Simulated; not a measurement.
# Cs2NdCl6Na, PBE: a self-consistent calculation at fixed positions

Program: an electronic-structure code (development build), plane waves with its own PAW datasets. The cell is a known structure type with other elements put in, at an estimated volume. It was generated, and needn't be a real material.

## Input

Lengths are in Å, energies in eV and positions fractional. Keys for the starting density, mixing and convergence are left out.

```yaml
crystal:
  lattice:
    - [0.0, 5.32002128, 5.32002128]
    - [5.32002128, 0.0, 5.32002128]
    - [5.32002128, 5.32002128, 0.0]
  atoms:
    - { symbol: Cs, position: [0.25, 0.25, 0.25] }
    - { symbol: Cs, position: [0.75, 0.75, 0.75] }
    - { symbol: Nd, position: [0.0, 0.0, 0.0] }
    - { symbol: Cl, position: [0.7561, 0.2439, 0.2439] }
    - { symbol: Cl, position: [0.2439, 0.7561, 0.2439] }
    - { symbol: Cl, position: [0.2439, 0.7561, 0.7561] }
    - { symbol: Cl, position: [0.7561, 0.2439, 0.7561] }
    - { symbol: Cl, position: [0.2439, 0.2439, 0.7561] }
    - { symbol: Cl, position: [0.7561, 0.7561, 0.2439] }
    - { symbol: Na, position: [0.5, 0.5, 0.5] }
kpoints:
  mp_grid: { grid: [3, 3, 3], shift: [0.0, 0.0, 0.0] }
magnetization:
  spin_polarized: true
scf:
  occupations: { method: cold, width: 0.1172 }
hamiltonian:
  pseudopotentials: { kind: paw }
  xc: pbe
basis:
  ecutwfc: 420
```

## Result

- Free energy: -26656.7390 eV per cell, -2665.6739 eV per atom (its zero depends on the PAW datasets)
- Energy extrapolated to zero smearing: -26656.7390 eV per cell
- Valence electrons: 83
- k-points at the start of the run: 4
- Spin: collinear
- Total spin moment of the cell: about 3.0 μB

Electrons near each atom are the smooth valence density's integral over a sphere (radii in Å: Cs 1.40, Nd 1.40, Cl 1.28, Na 1.40). The spheres may overlap, only waves up to 11 Å⁻¹ are summed, and the values aren't ionic charges. The spin moments are the program's own, from other spheres that don't overlap.

| Atom | Electrons | Spin moment, μB |
|---|---|---|
| Cs 1 | 6.67 | 0.00 |
| Cs 2 | 6.67 | 0.00 |
| Nd 3 | 11.67 | 2.95 |
| Cl 4 | 6.27 | -0.01 |
| Cl 5 | 6.27 | -0.01 |
| Cl 6 | 6.27 | -0.01 |
| Cl 7 | 6.27 | -0.01 |
| Cl 8 | 6.27 | -0.01 |
| Cl 9 | 6.27 | -0.01 |
| Na 10 | 8.31 | 0.00 |

Long-wave Fourier components of the smooth valence density, as its integral over the cell times exp(-iG·r), in electrons:

| h k l | d, Å | Re | Im |
|---|---|---|---|
| 0 0 1 | 6.143 | 4.50 | 0.00 |
| 0 1 0 | 6.143 | 4.50 | 0.00 |
| 1 0 0 | 6.143 | 4.50 | 0.00 |
| 1 1 1 | 6.143 | 4.50 | 0.00 |
| 0 1 1 | 5.320 | 17.7 | 0.00 |
| 1 0 1 | 5.320 | 17.7 | 0.00 |
| 1 1 0 | 5.320 | 17.7 | 0.00 |
| 0 1 -1 | 3.762 | 15.0 | 0.00 |
| 1 0 -1 | 3.762 | 15.0 | 0.00 |
| 1 1 2 | 3.762 | 15.0 | 0.00 |
| 1 2 1 | 3.762 | 15.0 | 0.00 |
| 1 -1 0 | 3.762 | 15.0 | 0.00 |
| 2 1 1 | 3.762 | 15.0 | 0.00 |
| 0 0 2 | 3.071 | -14.7 | 0.00 |

This state isn't known to be the ground state. An open f shell has many self-consistent states, and a run often ends in a higher one.
